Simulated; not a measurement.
# TmMg2Sb2, PBE: a self-consistent calculation at fixed positions

Program: an electronic-structure code (development build), plane waves with its own PAW datasets. The cell is a known structure type with other elements put in, then strained and with its atoms displaced. It was generated, and needn't be a real material.

## Input

Lengths are in Å, energies in eV and positions fractional. Keys for the starting density, mixing and convergence are left out.

```yaml
crystal:
  lattice:
    - [2.282906, 3.753973, 0.029871]
    - [-2.235421, 3.726558, 0.028736]
    - [0.001865, 0.05559, 7.487645]
  atoms:
    - { symbol: Tm, position: [0.045448, 0.9498, 0.031508] }
    - { symbol: Mg, position: [0.284962, 0.402804, 0.667361] }
    - { symbol: Mg, position: [0.681126, 0.639929, 0.405217] }
    - { symbol: Sb, position: [0.280558, 0.374563, 0.26158] }
    - { symbol: Sb, position: [0.687474, 0.663294, 0.751757] }
kpoints:
  mp_grid: { grid: [5, 5, 3], shift: [0.5, 0.5, 0.5] }
magnetization:
  spin_polarized: false
scf:
  occupations: { method: fermi_dirac }
  lower_state_search: "off"
hamiltonian:
  pseudopotentials: { kind: paw }
  xc: pbe
basis:
  ecutwfc: 420
```

## Result

- Free energy: -29729.9607 eV per cell, -5945.9921 eV per atom (its zero depends on the PAW datasets)
- Energy extrapolated to zero smearing: -29729.7754 eV per cell
- Valence electrons: 73
- k-points at the start of the run: 38
- Spin: not polarised

Electrons near each atom are the smooth valence density's integral over a sphere (radii in Å: Tm 1.40, Mg 1.40, Sb 1.40). The spheres may overlap, only waves up to 11 Å⁻¹ are summed, and the values aren't ionic charges.

| Atom | Electrons |
|---|---|
| Tm 1 | 20.91 |
| Mg 2 | 9.20 |
| Mg 3 | 9.16 |
| Sb 4 | 13.41 |
| Sb 5 | 13.48 |

Long-wave Fourier components of the smooth valence density, as its integral over the cell times exp(-iG·r), in electrons:

| h k l | d, Å | Re | Im |
|---|---|---|---|
| 0 0 1 | 7.487 | 7.77 | -1.33 |
| 1 0 0 | 3.889 | 6.02 | -6.22 |
| 0 1 0 | 3.846 | -7.61 | 8.67 |
| 0 0 2 | 3.744 | -5.82 | -4.54 |
| 1 1 0 | 3.740 | -0.82 | 0.92 |
| 1 0 1 | 3.463 | 9.70 | -10.7 |
| 1 0 -1 | 3.439 | 29.2 | -1.13 |
| 0 1 1 | 3.432 | 15.7 | -0.86 |
| 0 1 -1 | 3.411 | 30.6 | 7.08 |
| 1 1 1 | 3.366 | 27.2 | -2.30 |
| 1 1 -1 | 3.325 | 14.5 | 6.23 |
| 1 0 2 | 2.708 | 5.52 | -5.02 |
| 0 1 2 | 2.693 | 18.4 | 1.31 |
| 1 0 -2 | 2.686 | 29.3 | 9.27 |

This state isn't known to be the ground state.
